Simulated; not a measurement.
# AlLi2PtNb4O5FK, a composed functional: a self-consistent calculation at fixed positions

Program: an electronic-structure code (development build), plane waves with its own PAW datasets. The cell is a stack of two films. It was generated, and needn't be a real material.

## Input

Lengths are in Å, energies in eV and positions fractional. Keys for the starting density, mixing and convergence are left out.

```yaml
crystal:
  lattice:
    - [4.263825, -0.016837, -0.001488]
    - [0.016837, -4.353084, 0.058465]
    - [-0.004215, -0.16562, 12.346581]
  atoms:
    - { symbol: Al, position: [0.438321, 0.046034, 0.070237] }
    - { symbol: Li, position: [0.95016, 0.539736, 0.065193] }
    - { symbol: Li, position: [0.433049, 0.547129, 0.198834] }
    - { symbol: Pt, position: [0.932405, 0.050784, 0.207015] }
    - { symbol: Nb, position: [0.390262, 0.533186, 0.532731] }
    - { symbol: Nb, position: [0.883022, 0.018795, 0.533078] }
    - { symbol: O, position: [0.391603, 0.022463, 0.526763] }
    - { symbol: Nb, position: [0.883433, 0.520071, 0.692322] }
    - { symbol: Nb, position: [0.875561, 0.525296, 0.361391] }
    - { symbol: F, position: [0.894779, 0.497385, 0.870653] }
    - { symbol: O, position: [0.920082, 0.0135, 0.692866] }
    - { symbol: O, position: [0.365994, 0.535776, 0.700998] }
    - { symbol: O, position: [0.887966, 0.045007, 0.358465] }
    - { symbol: O, position: [0.372808, 0.527382, 0.358216] }
    - { symbol: K, position: [0.38939, 0.025237, 0.868478] }
kpoints:
  mp_grid: { grid: [4, 4, 2], shift: [0.5, 0.5, 0.0] }
magnetization:
  spin_polarized: false
scf:
  occupations: { method: fermi_dirac }
  lower_state_search: "off"
hamiltonian:
  pseudopotentials: { kind: paw }
  xc: { exchange: { pbe: 0.12, rpbe: 0.88 }, correlation: pbe }
basis:
  ecutwfc: 420
```

## Result

- Free energy: -36923.7836 eV per cell, -2461.5856 eV per atom (its zero depends on the PAW datasets)
- Energy extrapolated to zero smearing: -36923.6968 eV per cell
- Valence electrons: 125
- k-points at the start of the run: 16
- Spin: not polarised

Electrons near each atom are the smooth valence density's integral over a sphere (radii in Å: Al 1.40, Li 1.40, Pt 1.40, Nb 1.40, O 0.95, F 0.96, K 1.40). The spheres may overlap, only waves up to 11 Å⁻¹ are summed, and the values aren't ionic charges.

| Atom | Electrons |
|---|---|
| Al 1 | 1.96 |
| Li 2 | 2.65 |
| Li 3 | 3.00 |
| Pt 4 | 17.18 |
| Nb 5 | 11.56 |
| Nb 6 | 11.68 |
| O 7 | 5.75 |
| Nb 8 | 11.42 |
| Nb 9 | 11.42 |
| F 10 | 6.69 |
| O 11 | 5.73 |
| O 12 | 5.72 |
| O 13 | 5.82 |
| O 14 | 5.71 |
| K 15 | 7.90 |

Long-wave Fourier components of the smooth valence density, as its integral over the cell times exp(-iG·r), in electrons:

| h k l | d, Å | Re | Im |
|---|---|---|---|
| 0 0 1 | 12.343 | -32.6 | -0.36 |
| 0 0 2 | 6.172 | -9.37 | -2.29 |
| 0 1 0 | 4.352 | -2.87 | -1.77 |
| 1 0 0 | 4.264 | 22.0 | 12.6 |
| 0 1 1 | 4.139 | 1.80 | -13.3 |
| 0 0 3 | 4.114 | -6.35 | 9.33 |
| 0 1 -1 | 4.070 | 9.20 | 7.67 |
| 1 0 -1 | 4.031 | -4.84 | 7.41 |
| 1 0 1 | 4.029 | 6.16 | -10.4 |
| 0 1 2 | 3.602 | 2.28 | -7.40 |
| 0 1 -2 | 3.512 | 2.38 | 10.7 |
| 1 0 -2 | 3.509 | -16.2 | -6.13 |
| 1 0 2 | 3.507 | -17.2 | -12.4 |
| 0 0 4 | 3.086 | -3.99 | 4.17 |

This state isn't known to be the ground state.
